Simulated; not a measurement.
# O3FeSr, a composed functional: a self-consistent calculation at fixed positions

Program: an electronic-structure code (development build), plane waves with its own PAW datasets. The cell is a known structure type with other elements put in, at an estimated volume. It was generated, and needn't be a real material.

## Input

Lengths are in Å, energies in eV and positions fractional. Keys for the starting density, mixing and convergence are left out.

```yaml
crystal:
  lattice:
    - [3.77688232, 0.0, 0.0]
    - [0.0, 3.77688232, 0.0]
    - [0.0, 0.0, 3.77688232]
  atoms:
    - { symbol: O, position: [0.5, 0.0, 0.0] }
    - { symbol: O, position: [0.0, 0.5, 0.0] }
    - { symbol: O, position: [0.0, 0.0, 0.5] }
    - { symbol: Fe, position: [0.0, 0.0, 0.0] }
    - { symbol: Sr, position: [0.5, 0.5, 0.5] }
kpoints:
  mp_grid: { grid: [5, 5, 5], shift: [0.0, 0.0, 0.0] }
magnetization:
  spin_polarized: false
scf:
  occupations: { method: fermi_dirac, width: 0.017 }
  lower_state_search: "off"
hamiltonian:
  pseudopotentials: { kind: paw }
  xc: { exchange: rpbe, correlation: none }
basis:
  ecutwfc: 420
```

## Result

- Free energy: -9637.4574 eV per cell, -1927.4915 eV per atom (its zero depends on the PAW datasets)
- Energy extrapolated to zero smearing: -9637.4486 eV per cell
- Valence electrons: 44
- k-points at the start of the run: 10
- Spin: not polarised

Electrons near each atom are the smooth valence density's integral over a sphere (radii in Å: O 0.95, Fe 1.40, Sr 1.40). The spheres may overlap, only waves up to 11 Å⁻¹ are summed, and the values aren't ionic charges.

| Atom | Electrons |
|---|---|
| O 1 | 5.73 |
| O 2 | 5.73 |
| O 3 | 5.73 |
| Fe 4 | 17.08 |
| Sr 5 | 8.13 |

Long-wave Fourier components of the smooth valence density, as its integral over the cell times exp(-iG·r), in electrons:

| h k l | d, Å | Re | Im |
|---|---|---|---|
| 0 0 1 | 3.777 | 11.7 | 0.00 |
| 0 1 0 | 3.777 | 11.7 | 0.00 |
| 1 0 0 | 3.777 | 11.7 | 0.00 |
| 0 1 1 | 2.671 | 10.3 | 0.00 |
| 0 1 -1 | 2.671 | 10.3 | 0.00 |
| 1 0 1 | 2.671 | 10.3 | 0.00 |
| 1 0 -1 | 2.671 | 10.3 | 0.00 |
| 1 1 0 | 2.671 | 10.3 | 0.00 |
| 1 -1 0 | 2.671 | 10.3 | 0.00 |
| 1 1 1 | 2.181 | -3.99 | 0.00 |
| 1 1 -1 | 2.181 | -3.99 | 0.00 |
| 1 -1 1 | 2.181 | -3.99 | 0.00 |
| 1 -1 -1 | 2.181 | -3.99 | 0.00 |
| 0 0 2 | 1.888 | 18.2 | 0.00 |

This state isn't known to be the ground state.
